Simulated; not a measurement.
# Au5Ca, r2SCAN with spin-orbit coupling: a self-consistent calculation at fixed positions

Program: an electronic-structure code (development build), plane waves with its own PAW datasets. The cell matches entry 1510549 of the Crystallography Open Database, at 1.017 times its volume per atom.

## Input

Lengths are in Å, energies in eV and positions fractional. Keys for the starting density, mixing and convergence are left out.

```yaml
crystal:
  lattice:
    - [0.0, 3.894916, 3.894916]
    - [3.894916, 0.0, 3.894916]
    - [3.894916, 3.894916, 0.0]
  atoms:
    - { symbol: Au, position: [0.25, 0.25, 0.25] }
    - { symbol: Ca, position: [0.0, 0.0, 0.0] }
    - { symbol: Au, position: [0.625, 0.625, 0.625] }
    - { symbol: Au, position: [0.125, 0.625, 0.625] }
    - { symbol: Au, position: [0.625, 0.625, 0.125] }
    - { symbol: Au, position: [0.625, 0.125, 0.625] }
kpoints:
  mp_grid: { grid: [4, 4, 4], shift: [0.0, 0.0, 0.0] }
magnetization:
  noncollinear: true
  spin_orbit: true
scf:
  occupations: { method: gaussian, width: 0.03 }
hamiltonian:
  pseudopotentials: { kind: paw_fr }
  xc: r2scan
basis:
  ecutwfc: 500
```

## Result

- Free energy: -67516.1931 eV per cell, -11252.6988 eV per atom (its zero depends on the PAW datasets)
- Energy extrapolated to zero smearing: -67516.1912 eV per cell
- Valence electrons: 105
- k-points at the start of the run: 8
- Spin: spinor wavefunctions, with every site's spin moment under 0.01 μB

Electrons near each atom are the smooth valence density's integral over a sphere (radii in Å: Au 1.40, Ca 1.40). The spheres may overlap, only waves up to 11 Å⁻¹ are summed, and the values aren't ionic charges.

| Atom | Electrons |
|---|---|
| Au 1 | 17.71 |
| Ca 2 | 8.38 |
| Au 3 | 17.94 |
| Au 4 | 17.94 |
| Au 5 | 17.94 |
| Au 6 | 17.94 |

Long-wave Fourier components of the smooth valence density, as its integral over the cell times exp(-iG·r), in electrons:

| h k l | d, Å | Re | Im |
|---|---|---|---|
| 0 0 1 | 4.497 | -14.1 | 6.23 |
| 0 1 0 | 4.497 | -14.1 | 6.23 |
| 1 0 0 | 4.497 | -14.1 | 6.23 |
| 1 1 1 | 4.497 | -14.1 | -6.23 |
| 0 1 1 | 3.895 | -7.46 | 0.00 |
| 1 0 1 | 3.895 | -7.46 | 0.00 |
| 1 1 0 | 3.895 | -7.46 | 0.00 |
| 0 1 -1 | 2.754 | 15.9 | 0.00 |
| 1 0 -1 | 2.754 | 15.9 | 0.00 |
| 1 1 2 | 2.754 | 15.9 | 0.00 |
| 1 2 1 | 2.754 | 15.9 | 0.00 |
| 1 -1 0 | 2.754 | 15.9 | 0.00 |
| 2 1 1 | 2.754 | 15.9 | 0.00 |
| 1 2 2 | 2.349 | 17.1 | -21.7 |

This state isn't known to be the ground state.
